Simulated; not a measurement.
# Co2P2, PBE +U: a self-consistent calculation at fixed positions

Program: an electronic-structure code (development build), plane waves with its own PAW datasets. The cell is a known structure type with other elements put in, at an estimated volume. It was generated, and needn't be a real material.

## Input

Lengths are in Å, energies in eV and positions fractional. Keys for the starting density, mixing and convergence are left out.

```yaml
crystal:
  lattice:
    - [2.42662915, 2.42662915, 0.0]
    - [-2.42662915, 2.42662915, 0.0]
    - [0.0, 0.0, 4.8532583]
  atoms:
    - { symbol: Co, position: [0.0, 0.0, 0.0], spin: 4.0 }
    - { symbol: Co, position: [0.5, 0.5, 0.5], spin: 4.0 }
    - { symbol: P, position: [0.0, 0.0, 0.5] }
    - { symbol: P, position: [0.5, 0.5, 0.0] }
kpoints:
  mp_grid: { grid: [5, 5, 4], shift: [0.5, 0.5, 0.5] }
magnetization:
  spin_polarized: true
scf:
  occupations: { method: fermi_dirac }
hamiltonian:
  pseudopotentials: { kind: paw }
  xc: pbe
  hubbard:
    projectors: all-electron-ortho-atomic
    sites: [{ species: Co, l: d, u_eff: 4.34 }]
basis:
  ecutwfc: 420
```

## Result

- Free energy: -11758.6284 eV per cell, -2939.6571 eV per atom (its zero depends on the PAW datasets)
- Energy extrapolated to zero smearing: -11758.6017 eV per cell
- Valence electrons: 44
- k-points at the start of the run: 50 (the crystal's symmetry wasn't imposed)
- Spin: collinear
- Total spin moment of the cell: about 3.4 μB

Electrons near each atom are the smooth valence density's integral over a sphere (radii in Å: Co 1.39, P 1.39). The spheres may overlap, only waves up to 11 Å⁻¹ are summed, and the values aren't ionic charges. The spin moments are the program's own, from other spheres that don't overlap.

| Atom | Electrons | Spin moment, μB |
|---|---|---|
| Co 1 | 16.67 | 1.80 |
| Co 2 | 16.67 | 1.80 |
| P 3 | 4.69 | -0.11 |
| P 4 | 4.69 | -0.11 |

Long-wave Fourier components of the smooth valence density, as its integral over the cell times exp(-iG·r), in electrons:

| h k l | d, Å | Re | Im |
|---|---|---|---|
| 0 1 1 | 2.802 | 21.3 | 0.00 |
| 0 1 -1 | 2.802 | 21.3 | 0.00 |
| 1 0 1 | 2.802 | 21.3 | 0.00 |
| 1 0 -1 | 2.802 | 21.3 | 0.00 |
| 0 0 2 | 2.427 | 24.1 | 0.00 |
| 1 1 0 | 2.427 | 23.9 | 0.00 |
| 1 -1 0 | 2.427 | 23.9 | 0.00 |
| 1 1 1 | 2.170 | 0.10 | 0.00 |
| 1 1 -1 | 2.170 | 0.10 | 0.00 |
| 1 -1 1 | 2.170 | -0.10 | 0.00 |
| 1 -1 -1 | 2.170 | -0.10 | 0.00 |
| 0 2 0 | 1.716 | 16.6 | 0.00 |
| 1 1 2 | 1.716 | 16.6 | 0.00 |
| 1 1 -2 | 1.716 | 16.6 | 0.00 |

This state isn't known to be the ground state.
